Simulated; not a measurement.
# Os2Pt4, PBE: a self-consistent calculation at fixed positions

Program: an electronic-structure code (development build), plane waves with its own PAW datasets. The cell is a known structure type with other elements put in, then strained and with its atoms displaced. It was generated, and needn't be a real material.

## Input

Lengths are in Å, energies in eV and positions fractional. Keys for the starting density, mixing and convergence are left out.

```yaml
crystal:
  lattice:
    - [-0.017337, 3.53707, 3.535587]
    - [3.476396, 0.028308, 3.489941]
    - [3.551545, 3.566573, -0.046841]
  atoms:
    - { symbol: Os, position: [0.923001, 0.050548, 0.02839] }
    - { symbol: Os, position: [0.283694, 0.280537, 0.268126] }
    - { symbol: Pt, position: [0.586554, 0.646432, 0.634103] }
    - { symbol: Pt, position: [0.145677, 0.619549, 0.616912] }
    - { symbol: Pt, position: [0.630058, 0.68269, 0.079976] }
    - { symbol: Pt, position: [0.649271, 0.114305, 0.635316] }
kpoints:
  mp_grid: { grid: [5, 5, 4], shift: [0.0, 0.5, 0.0] }
magnetization:
  spin_polarized: false
scf:
  occupations: { method: fermi_dirac }
  lower_state_search: "off"
hamiltonian:
  pseudopotentials: { kind: paw }
  xc: pbe
basis:
  ecutwfc: 420
```

## Result

- Free energy: -72853.7594 eV per cell, -12142.2932 eV per atom (its zero depends on the PAW datasets)
- Energy extrapolated to zero smearing: -72853.6373 eV per cell
- Valence electrons: 104
- k-points at the start of the run: 51
- Spin: not polarised

Electrons near each atom are the smooth valence density's integral over a sphere (radii in Å: Os 1.40, Pt 1.40). The spheres may overlap, only waves up to 11 Å⁻¹ are summed, and the values aren't ionic charges.

| Atom | Electrons |
|---|---|
| Os 1 | 14.68 |
| Os 2 | 14.68 |
| Pt 3 | 17.71 |
| Pt 4 | 17.67 |
| Pt 5 | 17.80 |
| Pt 6 | 17.89 |

Long-wave Fourier components of the smooth valence density, as its integral over the cell times exp(-iG·r), in electrons:

| h k l | d, Å | Re | Im |
|---|---|---|---|
| 0 0 1 | 4.137 | -6.03 | 9.26 |
| 1 0 0 | 4.091 | -12.7 | 11.1 |
| 1 1 1 | 4.064 | -4.99 | -5.60 |
| 0 1 0 | 4.021 | -4.60 | 8.34 |
| 1 0 1 | 3.537 | -2.43 | 6.62 |
| 1 1 0 | 3.535 | -0.50 | 6.82 |
| 0 1 1 | 3.521 | -1.14 | -1.63 |
| 1 0 -1 | 2.528 | 13.2 | 10.1 |
| 1 1 2 | 2.516 | 13.0 | -9.07 |
| 0 1 -1 | 2.501 | 16.2 | 1.78 |
| 2 1 1 | 2.501 | 11.8 | -6.46 |
| 1 -1 0 | 2.475 | 11.3 | 14.5 |
| 1 2 1 | 2.463 | 11.2 | -9.58 |
| 0 1 2 | 2.150 | 15.9 | 12.3 |

This state isn't known to be the ground state.
